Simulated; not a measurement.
# Lu2Cu2P2O2, a composed functional: a self-consistent calculation at fixed positions

Program: an electronic-structure code (development build), plane waves with its own PAW datasets. The cell is a known structure type with other elements put in, then strained and with its atoms displaced. It was generated, and needn't be a real material.

## Input

Lengths are in Å, energies in eV and positions fractional. Keys for the starting density, mixing and convergence are left out.

```yaml
crystal:
  lattice:
    - [3.774224, -0.001444, -0.007118]
    - [-0.001444, 3.788656, -0.010087]
    - [-0.015448, -0.021891, 8.248719]
  atoms:
    - { symbol: Lu, position: [0.249601, 0.27013, 0.672921] }
    - { symbol: Lu, position: [0.745321, 0.66366, 0.305756] }
    - { symbol: Cu, position: [0.690158, 0.175486, 0.026664] }
    - { symbol: Cu, position: [0.329418, 0.711055, 0.017793] }
    - { symbol: P, position: [0.330851, 0.223254, 0.170832] }
    - { symbol: P, position: [0.782475, 0.719049, 0.790862] }
    - { symbol: O, position: [0.743684, 0.249065, 0.505493] }
    - { symbol: O, position: [0.260415, 0.775248, 0.483564] }
kpoints:
  mp_grid: { grid: [3, 3, 2], shift: [0, 0, 0] }
magnetization:
  spin_polarized: false
scf:
  occupations: { method: fermi_dirac }
hamiltonian:
  pseudopotentials: { kind: paw }
  xc:
    exchange: hjs_pbesol
    correlation: pbesol
    exx: { coeff: 0.185, omega: 0.296 }
basis:
  ecutwfc: 420
```

## Result

The hybrid ran on the mesh above. Its free energy and density were then corrected to a 5×5×3 mesh, by adding the change that a PBEsol run showed between the two meshes.

- Free energy: -45075.3009 eV per cell, -5634.4126 eV per atom (its zero depends on the PAW datasets)
- Valence electrons: 110
- k-points at the start of the run: 10
- Spin: not polarised

Electrons near each atom are the smooth valence density's integral over a sphere (radii in Å: Lu 1.40, Cu 1.40, P 1.39, O 0.95). The spheres may overlap, only waves up to 11 Å⁻¹ are summed, and the values aren't ionic charges.

| Atom | Electrons |
|---|---|
| Lu 1 | 22.88 |
| Lu 2 | 22.90 |
| Cu 3 | 19.38 |
| Cu 4 | 19.03 |
| P 5 | 5.75 |
| P 6 | 4.44 |
| O 7 | 5.57 |
| O 8 | 5.55 |

Long-wave Fourier components of the smooth valence density, as its integral over the cell times exp(-iG·r), in electrons:

| h k l | d, Å | Re | Im |
|---|---|---|---|
| 0 0 1 | 8.249 | 8.63 | -6.36 |
| 0 0 2 | 4.124 | 11.0 | -12.9 |
| 0 1 0 | 3.789 | -8.37 | -1.47 |
| 1 0 0 | 3.774 | -15.4 | 1.06 |
| 0 1 -1 | 3.450 | -20.1 | -1.29 |
| 1 0 -1 | 3.437 | -42.7 | -1.33 |
| 0 1 1 | 3.436 | 33.6 | 9.29 |
| 1 0 1 | 3.427 | 17.2 | 6.40 |
| 0 1 -2 | 2.797 | 38.0 | 4.69 |
| 1 0 -2 | 2.790 | 11.7 | -7.09 |
| 0 1 2 | 2.783 | -15.5 | -5.92 |
| 1 0 2 | 2.779 | -34.5 | 0.25 |
| 0 0 3 | 2.749 | 44.9 | -7.08 |
| 1 -1 0 | 2.675 | -0.10 | 2.88 |

This state isn't known to be the ground state.
